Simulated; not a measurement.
# YbGe2Al2, a composed functional: a self-consistent calculation at fixed positions

Program: an electronic-structure code (development build), plane waves with its own PAW datasets. The cell is strained, with displaced atoms. It was generated, and needn't be a real material.

## Input

Lengths are in Å, energies in eV and positions fractional. Keys for the starting density, mixing and convergence are left out.

```yaml
crystal:
  lattice:
    - [2.08022, 3.64052, -0.009163]
    - [-2.100601, 3.652287, -0.002005]
    - [-0.012109, -0.010906, 7.060441]
  atoms:
    - { symbol: Yb, position: [0.995355, 0.984846, 0.004667] }
    - { symbol: Ge, position: [0.358071, 0.370337, 0.254976] }
    - { symbol: Ge, position: [0.681468, 0.686369, 0.773169] }
    - { symbol: Al, position: [0.379525, 0.313385, 0.646775] }
    - { symbol: Al, position: [0.729584, 0.610269, 0.354604] }
kpoints:
  mp_grid: { grid: [5, 5, 3], shift: [0.5, 0.0, 0.0] }
magnetization:
  spin_polarized: false
scf:
  occupations: { method: fermi_dirac }
  lower_state_search: "off"
hamiltonian:
  pseudopotentials: { kind: paw }
  xc: { exchange: { rpw86: 0.9, b88: 0.1 }, correlation: lyp }
basis:
  ecutwfc: 420
```

## Result

- Free energy: -23596.2261 eV per cell, -4719.2452 eV per atom (its zero depends on the PAW datasets)
- Energy extrapolated to zero smearing: -23596.1914 eV per cell
- Valence electrons: 58
- k-points at the start of the run: 38
- Spin: not polarised

Electrons near each atom are the smooth valence density's integral over a sphere (radii in Å: Yb 1.40, Ge 1.40, Al 1.40). The spheres may overlap, only waves up to 11 Å⁻¹ are summed, and the values aren't ionic charges.

| Atom | Electrons |
|---|---|
| Yb 1 | 22.12 |
| Ge 2 | 13.31 |
| Ge 3 | 13.24 |
| Al 4 | 2.09 |
| Al 5 | 2.11 |

Long-wave Fourier components of the smooth valence density, as its integral over the cell times exp(-iG·r), in electrons:

| h k l | d, Å | Re | Im |
|---|---|---|---|
| 0 0 1 | 7.060 | 20.8 | -0.75 |
| 1 1 0 | 3.646 | 8.42 | 5.13 |
| 0 1 0 | 3.636 | 5.36 | 3.59 |
| 1 0 0 | 3.618 | 6.01 | 2.23 |
| 0 0 2 | 3.530 | -3.46 | 2.67 |
| 1 1 -1 | 3.244 | -0.20 | 6.54 |
| 1 1 1 | 3.236 | 33.1 | -5.14 |
| 0 1 1 | 3.234 | 1.41 | 6.11 |
| 0 1 -1 | 3.231 | 33.0 | 0.58 |
| 1 0 -1 | 3.226 | 33.2 | 0.62 |
| 1 0 1 | 3.214 | 0.90 | 3.36 |
| 1 1 -2 | 2.540 | 19.8 | 1.99 |
| 0 1 2 | 2.535 | 21.8 | -2.26 |
| 1 0 -2 | 2.533 | 25.8 | 1.72 |

This state isn't known to be the ground state.
